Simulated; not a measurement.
# TeLa2O2, PBE: a self-consistent calculation at fixed positions

Program: an electronic-structure code (development build), plane waves with its own PAW datasets. The cell is disordered. It was generated, and needn't be a real material.

## Input

Lengths are in Å, energies in eV and positions fractional. Keys for the starting density, mixing and convergence are left out.

```yaml
crystal:
  lattice:
    - [4.681896, -1.055547, 0.850892]
    - [-0.353773, 5.08323, -0.641563]
    - [-0.059347, 0.317144, 4.775289]
  atoms:
    - { symbol: Te, position: [0.933136, 0.534135, 0.213562] }
    - { symbol: La, position: [0.422942, 0.649116, 0.570039] }
    - { symbol: La, position: [0.99774, 0.044072, 0.887446] }
    - { symbol: O, position: [0.856588, 0.510528, 0.728898] }
    - { symbol: O, position: [0.159156, 0.95417, 0.357724] }
kpoints:
  mp_grid: { grid: [4, 4, 4], shift: [0.5, 0.0, 0.5] }
magnetization:
  spin_polarized: false
scf:
  occupations: { method: fermi_dirac }
  lower_state_search: "off"
hamiltonian:
  pseudopotentials: { kind: paw }
  xc: pbe
basis:
  ecutwfc: 420
```

## Result

- Free energy: -20616.0759 eV per cell, -4123.2152 eV per atom (its zero depends on the PAW datasets)
- Energy extrapolated to zero smearing: -20616.0093 eV per cell
- Valence electrons: 50
- k-points at the start of the run: 32
- Spin: not polarised

Electrons near each atom are the smooth valence density's integral over a sphere (radii in Å: Te 1.40, La 1.40, O 0.95). The spheres may overlap, only waves up to 11 Å⁻¹ are summed, and the values aren't ionic charges.

| Atom | Electrons |
|---|---|
| Te 1 | 14.31 |
| La 2 | 8.29 |
| La 3 | 8.30 |
| O 4 | 5.56 |
| O 5 | 5.56 |

Long-wave Fourier components of the smooth valence density, as the integral over the cell of the density times exp(-iG·r), in electrons:

| h k l | d, Å | Re | Im |
|---|---|---|---|
| 0 1 0 | 4.895 | -10.0 | 8.38 |
| 0 0 1 | 4.733 | -2.19 | -3.71 |
| 1 0 0 | 4.602 | 18.4 | 1.69 |
| 1 -1 0 | 3.999 | -4.23 | -8.53 |
| 1 0 1 | 3.552 | 6.39 | -1.80 |
| 0 1 -1 | 3.427 | -0.35 | -8.37 |
| 0 1 1 | 3.378 | 3.57 | -1.55 |
| 1 -1 1 | 3.273 | -7.89 | 6.30 |
| 1 0 -1 | 3.095 | 8.62 | 11.2 |
| 1 1 0 | 2.944 | -1.37 | -10.8 |
| 1 -1 -1 | 2.875 | 7.26 | -6.79 |
| 1 1 1 | 2.594 | -3.38 | 8.21 |
| 1 -2 0 | 2.490 | 11.4 | 4.59 |
| 0 2 0 | 2.447 | 15.3 | -5.65 |

This state isn't known to be the ground state.
